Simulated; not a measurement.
# CaBr2As2, r2SCAN: a self-consistent calculation at fixed positions

Program: an electronic-structure code (development build), plane waves with its own PAW datasets. The cell is a known structure type with other elements put in, then strained and with its atoms displaced. It was generated, and needn't be a real material.

## Input

Lengths are in Å, energies in eV and positions fractional. Keys for the starting density, mixing and convergence are left out.

```yaml
crystal:
  lattice:
    - [2.376024, 4.190069, -0.066387]
    - [-2.425689, 4.218743, 0.011691]
    - [-0.12827, -0.051879, 7.929638]
  atoms:
    - { symbol: Ca, position: [0.974207, 0.999577, 0.976897] }
    - { symbol: Br, position: [0.348702, 0.34317, 0.608889] }
    - { symbol: Br, position: [0.668919, 0.658823, 0.337335] }
    - { symbol: As, position: [0.344681, 0.322711, 0.23922] }
    - { symbol: As, position: [0.692146, 0.648516, 0.763161] }
kpoints:
  mp_grid: { grid: [4, 4, 3], shift: [0.0, 0.5, 0.5] }
magnetization:
  spin_polarized: false
scf:
  occupations: { method: fermi_dirac, width: 0.0978 }
  lower_state_search: "off"
hamiltonian:
  pseudopotentials: { kind: paw }
  xc: r2scan
basis:
  ecutwfc: 500
```

## Result

- Free energy: -17135.2938 eV per cell, -3427.0588 eV per atom (its zero depends on the PAW datasets)
- Energy extrapolated to zero smearing: -17135.1776 eV per cell
- Valence electrons: 54
- k-points at the start of the run: 24
- Spin: not polarised

Electrons near each atom are the smooth valence density's integral over a sphere (radii in Å: Ca 1.40, Br 1.40, As 1.40). The spheres may overlap, only waves up to 11 Å⁻¹ are summed, and the values aren't ionic charges.

| Atom | Electrons |
|---|---|
| Ca 1 | 8.25 |
| Br 2 | 5.92 |
| Br 3 | 5.94 |
| As 4 | 13.63 |
| As 5 | 13.68 |

Long-wave Fourier components of the smooth valence density, as its integral over the cell times exp(-iG·r), in electrons:

| h k l | d, Å | Re | Im |
|---|---|---|---|
| 0 0 1 | 7.926 | 2.80 | -0.02 |
| 1 1 0 | 4.204 | -9.26 | 1.61 |
| 0 1 0 | 4.190 | -10.4 | -1.04 |
| 1 0 0 | 4.146 | -8.81 | 2.77 |
| 0 0 2 | 3.963 | -17.5 | 1.89 |
| 0 1 1 | 3.738 | -6.11 | 0.49 |
| 1 1 -1 | 3.735 | -6.52 | -1.22 |
| 1 0 -1 | 3.728 | 23.3 | -1.39 |
| 1 1 1 | 3.693 | 21.2 | 0.96 |
| 0 1 -1 | 3.672 | 22.3 | 1.21 |
| 1 0 1 | 3.623 | -6.95 | 5.35 |
| 1 0 -2 | 2.916 | 21.4 | -3.83 |
| 0 1 2 | 2.911 | 8.93 | 0.85 |
| 1 1 -2 | 2.903 | 8.71 | 0.98 |

This state isn't known to be the ground state.
